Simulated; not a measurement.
# PbTiO3, PBE: a self-consistent calculation at fixed positions

Program: an electronic-structure code (development build), plane waves with its own PAW datasets. The cell matches entry 2107529 of the Crystallography Open Database, at 0.976 times its volume per atom.

## Input

Lengths are in Å, energies in eV and positions fractional. Keys for the starting density, mixing and convergence are left out.

```yaml
crystal:
  lattice:
    - [3.931671, 0.0, 0.0]
    - [0.0, 3.931671, 0.0]
    - [0.0, 0.0, 3.931671]
  atoms:
    - { symbol: Pb, position: [0.0, 0.0, 0.0] }
    - { symbol: Ti, position: [0.5, 0.5, 0.5] }
    - { symbol: O, position: [0.0, 0.5, 0.5] }
    - { symbol: O, position: [0.5, 0.0, 0.5] }
    - { symbol: O, position: [0.5, 0.5, 0.0] }
kpoints:
  mp_grid: { grid: [5, 5, 5], shift: [0.0, 0.0, 0.0] }
magnetization:
  spin_polarized: false
scf:
  occupations: { method: fermi_dirac }
  lower_state_search: "off"
hamiltonian:
  pseudopotentials: { kind: paw }
  xc: pbe
basis:
  ecutwfc: 420
```

## Result

- Free energy: -16112.3119 eV per cell, -3222.4624 eV per atom (its zero depends on the PAW datasets)
- Energy extrapolated to zero smearing: -16112.3119 eV per cell
- Valence electrons: 44
- k-points at the start of the run: 10
- Spin: not polarised

Electrons near each atom are the smooth valence density's integral over a sphere (radii in Å: Pb 1.40, Ti 1.40, O 0.95). The spheres may overlap, only waves up to 11 Å⁻¹ are summed, and the values aren't ionic charges.

| Atom | Electrons |
|---|---|
| Pb 1 | 11.79 |
| Ti 2 | 11.93 |
| O 3 | 5.70 |
| O 4 | 5.70 |
| O 5 | 5.70 |

Long-wave Fourier components of the smooth valence density, as its integral over the cell times exp(-iG·r), in electrons:

| h k l | d, Å | Re | Im |
|---|---|---|---|
| 0 0 1 | 3.932 | -4.36 | 0.00 |
| 0 1 0 | 3.932 | -4.36 | 0.00 |
| 1 0 0 | 3.932 | -4.36 | 0.00 |
| 0 1 1 | 2.780 | 9.31 | 0.00 |
| 0 1 -1 | 2.780 | 9.31 | 0.00 |
| 1 0 1 | 2.780 | 9.31 | 0.00 |
| 1 0 -1 | 2.780 | 9.31 | 0.00 |
| 1 1 0 | 2.780 | 9.31 | 0.00 |
| 1 -1 0 | 2.780 | 9.31 | 0.00 |
| 1 1 1 | 2.270 | 10.4 | 0.00 |
| 1 1 -1 | 2.270 | 10.4 | 0.00 |
| 1 -1 1 | 2.270 | 10.4 | 0.00 |
| 1 -1 -1 | 2.270 | 10.4 | 0.00 |
| 0 0 2 | 1.966 | 17.7 | 0.00 |

This state isn't known to be the ground state.
